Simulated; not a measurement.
# SnMn3N, r2SCAN: a self-consistent calculation at fixed positions

Program: an electronic-structure code (development build), plane waves with its own PAW datasets. The cell is strained, with displaced atoms. It was generated, and needn't be a real material.

## Input

Lengths are in Å, energies in eV and positions fractional. Keys for the starting density, mixing and convergence are left out.

```yaml
crystal:
  lattice:
    - [4.056876, 0.043158, 0.005176]
    - [0.043158, 4.113283, 0.049174]
    - [0.005176, 0.049174, 4.098486]
  atoms:
    - { symbol: Sn, position: [0.980822, 0.987445, 0.991148] }
    - { symbol: Mn, position: [0.996395, 0.498928, 0.49391] }
    - { symbol: Mn, position: [0.519455, 0.019048, 0.524794] }
    - { symbol: Mn, position: [0.486457, 0.500778, 0.015831] }
    - { symbol: "N", position: [0.492159, 0.525408, 0.477174] }
kpoints:
  mp_grid: { grid: [5, 5, 5], shift: [0.5, 0.0, 0.5] }
magnetization:
  spin_polarized: false
scf:
  occupations: { method: fermi_dirac }
  lower_state_search: "off"
hamiltonian:
  pseudopotentials: { kind: paw }
  xc: r2scan
basis:
  ecutwfc: 500
```

## Result

- Free energy: -18132.9797 eV per cell, -3626.5959 eV per atom (its zero depends on the PAW datasets)
- Energy extrapolated to zero smearing: -18132.8369 eV per cell
- Valence electrons: 64
- k-points at the start of the run: 63
- Spin: not polarised

Electrons near each atom are the smooth valence density's integral over a sphere (radii in Å: Sn 1.40, Mn 1.40, N 1.02). The spheres may overlap, only waves up to 11 Å⁻¹ are summed, and the values aren't ionic charges.

| Atom | Electrons |
|---|---|
| Sn 1 | 12.32 |
| Mn 2 | 14.67 |
| Mn 3 | 14.63 |
| Mn 4 | 14.72 |
| N 5 | 4.98 |

Long-wave Fourier components of the smooth valence density, as its integral over the cell times exp(-iG·r), in electrons:

| h k l | d, Å | Re | Im |
|---|---|---|---|
| 0 1 0 | 4.112 | -6.02 | -0.06 |
| 0 0 1 | 4.098 | -5.83 | 0.21 |
| 1 0 0 | 4.056 | -5.88 | 1.76 |
| 0 1 1 | 2.938 | 1.31 | 5.42 |
| 1 1 0 | 2.918 | 1.01 | 4.23 |
| 1 0 1 | 2.886 | 0.32 | -1.28 |
| 1 0 -1 | 2.880 | 1.02 | -1.19 |
| 0 1 -1 | 2.868 | 0.75 | -2.47 |
| 1 -1 0 | 2.858 | 0.73 | 1.79 |
| 1 1 1 | 2.398 | 29.4 | -1.48 |
| 1 -1 -1 | 2.361 | 29.7 | 2.53 |
| 1 1 -1 | 2.357 | 29.7 | 2.33 |
| 1 -1 1 | 2.328 | 29.6 | -1.30 |
| 0 2 0 | 2.056 | 30.3 | -1.67 |

This state isn't known to be the ground state.
